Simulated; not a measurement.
# Re10Ba6, a composed functional: a self-consistent calculation at fixed positions

Program: an electronic-structure code (development build), plane waves with its own PAW datasets. The cell is a known structure type with other elements put in, at an estimated volume. It was generated, and needn't be a real material.

## Input

Lengths are in Å, energies in eV and positions fractional. Keys for the starting density, mixing and convergence are left out.

```yaml
crystal:
  lattice:
    - [4.932205, 4.00316, 0.0]
    - [4.932205, -4.00316, 0.0]
    - [0.0, 0.0, -10.06428]
  atoms:
    - { symbol: Re, position: [0.58378, 0.01436, 0.75] }
    - { symbol: Re, position: [0.41622, 0.98564, 0.25] }
    - { symbol: Re, position: [0.01436, 0.58378, 0.25] }
    - { symbol: Re, position: [0.98564, 0.41622, 0.75] }
    - { symbol: Re, position: [0.19504, 0.80496, 0.44602] }
    - { symbol: Re, position: [0.80496, 0.19504, 0.94602] }
    - { symbol: Re, position: [0.80496, 0.19504, 0.55398] }
    - { symbol: Re, position: [0.19504, 0.80496, 0.05398] }
    - { symbol: Re, position: [0.53799, 0.46201, 0.75] }
    - { symbol: Re, position: [0.46201, 0.53799, 0.25] }
    - { symbol: Ba, position: [0.70685, 0.70685, 0.0] }
    - { symbol: Ba, position: [0.29315, 0.29315, 0.5] }
    - { symbol: Ba, position: [0.29315, 0.29315, 0.0] }
    - { symbol: Ba, position: [0.70685, 0.70685, 0.5] }
    - { symbol: Ba, position: [0.1356, 0.8644, 0.75] }
    - { symbol: Ba, position: [0.8644, 0.1356, 0.25] }
kpoints:
  mp_grid: { grid: [3, 3, 2], shift: [0.0, 0.0, 0.0] }
magnetization:
  spin_polarized: false
scf:
  occupations: { method: fermi_dirac }
  lower_state_search: "off"
hamiltonian:
  pseudopotentials: { kind: paw }
  xc: { exchange: r2scan, correlation: pbe }
basis:
  ecutwfc: 500
```

## Result

- Free energy: -144539.1831 eV per cell, -9033.6989 eV per atom (its zero depends on the PAW datasets)
- Energy extrapolated to zero smearing: -144538.7575 eV per cell
- Valence electrons: 210
- k-points at the start of the run: 8
- Spin: not polarised

Electrons near each atom are the smooth valence density's integral over a sphere (radii in Å: Re 1.40, Ba 1.40). The spheres may overlap, only waves up to 11 Å⁻¹ are summed, and the values aren't ionic charges.

| Atom | Electrons |
|---|---|
| Re 1 | 13.40 |
| Re 2 | 13.40 |
| Re 3 | 13.40 |
| Re 4 | 13.40 |
| Re 5 | 13.41 |
| Re 6 | 13.41 |
| Re 7 | 13.41 |
| Re 8 | 13.41 |
| Re 9 | 13.37 |
| Re 10 | 13.37 |
| Ba 11 | 7.54 |
| Ba 12 | 7.54 |
| Ba 13 | 7.54 |
| Ba 14 | 7.54 |
| Ba 15 | 7.56 |
| Ba 16 | 7.56 |

Long-wave Fourier components of the smooth valence density, as its integral over the cell times exp(-iG·r), in electrons:

| h k l | d, Å | Re | Im |
|---|---|---|---|
| 0 1 0 | 6.216 | -2.34 | 0.00 |
| 1 0 0 | 6.216 | -2.34 | 0.00 |
| 0 1 1 | 5.289 | 25.4 | 0.00 |
| 0 1 -1 | 5.289 | -25.4 | 0.00 |
| 1 0 1 | 5.289 | -25.4 | 0.00 |
| 1 0 -1 | 5.289 | 25.4 | 0.00 |
| 0 0 2 | 5.032 | -21.4 | 0.00 |
| 1 1 0 | 4.932 | 23.4 | 0.00 |
| 1 -1 0 | 4.003 | -32.0 | 0.00 |
| 0 1 2 | 3.911 | 16.1 | 0.00 |
| 0 1 -2 | 3.911 | 16.1 | 0.00 |
| 1 0 2 | 3.911 | 16.1 | 0.00 |
| 1 0 -2 | 3.911 | 16.1 | 0.00 |
| 1 -1 1 | 3.720 | -6.57 | 0.00 |

This state isn't known to be the ground state.
